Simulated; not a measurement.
# O8N8Nb8Ir, r2SCAN: a self-consistent calculation at fixed positions

Program: an electronic-structure code (development build), plane waves with its own PAW datasets. The cell is a crystal's, with a point defect. It was generated, and needn't be a real material.

## Input

Lengths are in Å, energies in eV and positions fractional. Keys for the starting density, mixing and convergence are left out.

```yaml
crystal:
  lattice:
    - [9.756143, -0.16921, -0.119775]
    - [-0.085677, 5.28905, 0.137219]
    - [-0.966801, 0.15503, 5.331418]
  atoms:
    - { symbol: O, position: [0.030259, 0.326359, 0.343335] }
    - { symbol: O, position: [0.529971, 0.323885, 0.348376] }
    - { symbol: O, position: [0.468752, 0.817452, 0.14659] }
    - { symbol: O, position: [0.968945, 0.833862, 0.147215] }
    - { symbol: O, position: [0.468539, 0.674483, 0.652645] }
    - { symbol: O, position: [0.96601, 0.683198, 0.648095] }
    - { symbol: O, position: [0.030595, 0.16842, 0.841993] }
    - { symbol: O, position: [0.531387, 0.176447, 0.849827] }
    - { symbol: "N", position: [0.221403, 0.75215, 0.47532] }
    - { symbol: "N", position: [0.718448, 0.754218, 0.471566] }
    - { symbol: "N", position: [0.277708, 0.248528, 0.014808] }
    - { symbol: "N", position: [0.771858, 0.245973, 0.012998] }
    - { symbol: "N", position: [0.283258, 0.243653, 0.526416] }
    - { symbol: "N", position: [0.77975, 0.245139, 0.520778] }
    - { symbol: "N", position: [0.222008, 0.744964, 0.981537] }
    - { symbol: "N", position: [0.721052, 0.737121, 0.984054] }
    - { symbol: Nb, position: [0.147407, 0.034674, 0.211287] }
    - { symbol: Nb, position: [0.64375, 0.048178, 0.217805] }
    - { symbol: Nb, position: [0.353655, 0.545504, 0.287549] }
    - { symbol: Nb, position: [0.856828, 0.548118, 0.291141] }
    - { symbol: Nb, position: [0.354294, 0.951063, 0.785024] }
    - { symbol: Nb, position: [0.854716, 0.946618, 0.79126] }
    - { symbol: Nb, position: [0.144623, 0.451234, 0.715038] }
    - { symbol: Nb, position: [0.644725, 0.445938, 0.710211] }
    - { symbol: Ir, position: [0.06466, 0.582383, 0.130082] }
kpoints:
  mp_grid: { grid: [2, 4, 4], shift: [0.5, 0.5, 0.5] }
magnetization:
  spin_polarized: false
scf:
  occupations: { method: fermi_dirac }
  lower_state_search: "off"
hamiltonian:
  pseudopotentials: { kind: paw }
  xc: r2scan
basis:
  ecutwfc: 500
```

## Result

- Free energy: -56100.5384 eV per cell, -2244.0215 eV per atom (its zero depends on the PAW datasets)
- Energy extrapolated to zero smearing: -56100.4618 eV per cell
- Valence electrons: 209
- k-points at the start of the run: 16
- Spin: not polarised

Electrons near each atom are the smooth valence density's integral over a sphere (radii in Å: O 0.95, N 1.02, Nb 1.40, Ir 1.40). The spheres may overlap, only waves up to 11 Å⁻¹ are summed, and the values aren't ionic charges.

| Atom | Electrons |
|---|---|
| O 1 | 5.96 |
| O 2 | 5.75 |
| O 3 | 5.81 |
| O 4 | 6.23 |
| O 5 | 5.73 |
| O 6 | 5.77 |
| O 7 | 5.82 |
| O 8 | 5.81 |
| N 9 | 5.07 |
| N 10 | 4.99 |
| N 11 | 4.97 |
| N 12 | 4.99 |
| N 13 | 4.98 |
| N 14 | 4.99 |
| N 15 | 5.17 |
| N 16 | 4.97 |
| Nb 17 | 11.81 |
| Nb 18 | 11.55 |
| Nb 19 | 11.61 |
| Nb 20 | 11.87 |
| Nb 21 | 11.54 |
| Nb 22 | 11.59 |
| Nb 23 | 11.62 |
| Nb 24 | 11.54 |
| Ir 25 | 17.86 |

Long-wave Fourier components of the smooth valence density, as its integral over the cell times exp(-iG·r), in electrons:

| h k l | d, Å | Re | Im |
|---|---|---|---|
| 1 0 0 | 9.576 | 14.2 | -6.45 |
| 0 0 1 | 5.314 | 9.56 | -10.1 |
| 0 1 0 | 5.282 | -11.6 | 7.65 |
| 1 0 -1 | 5.072 | 12.8 | 4.91 |
| 2 0 0 | 4.788 | -2.94 | -9.60 |
| 1 -1 0 | 4.671 | -13.2 | -2.81 |
| 1 1 0 | 4.580 | -6.79 | 11.4 |
| 1 0 1 | 4.313 | 4.71 | -12.3 |
| 2 0 -1 | 3.948 | 12.5 | -0.70 |
| 0 1 1 | 3.846 | 23.0 | 12.3 |
| 1 -1 -1 | 3.776 | -6.55 | -9.89 |
| 0 1 -1 | 3.653 | 11.5 | -3.35 |
| 2 -1 0 | 3.589 | 8.93 | 3.04 |
| 1 1 -1 | 3.551 | -11.0 | 1.32 |

This state isn't known to be the ground state.
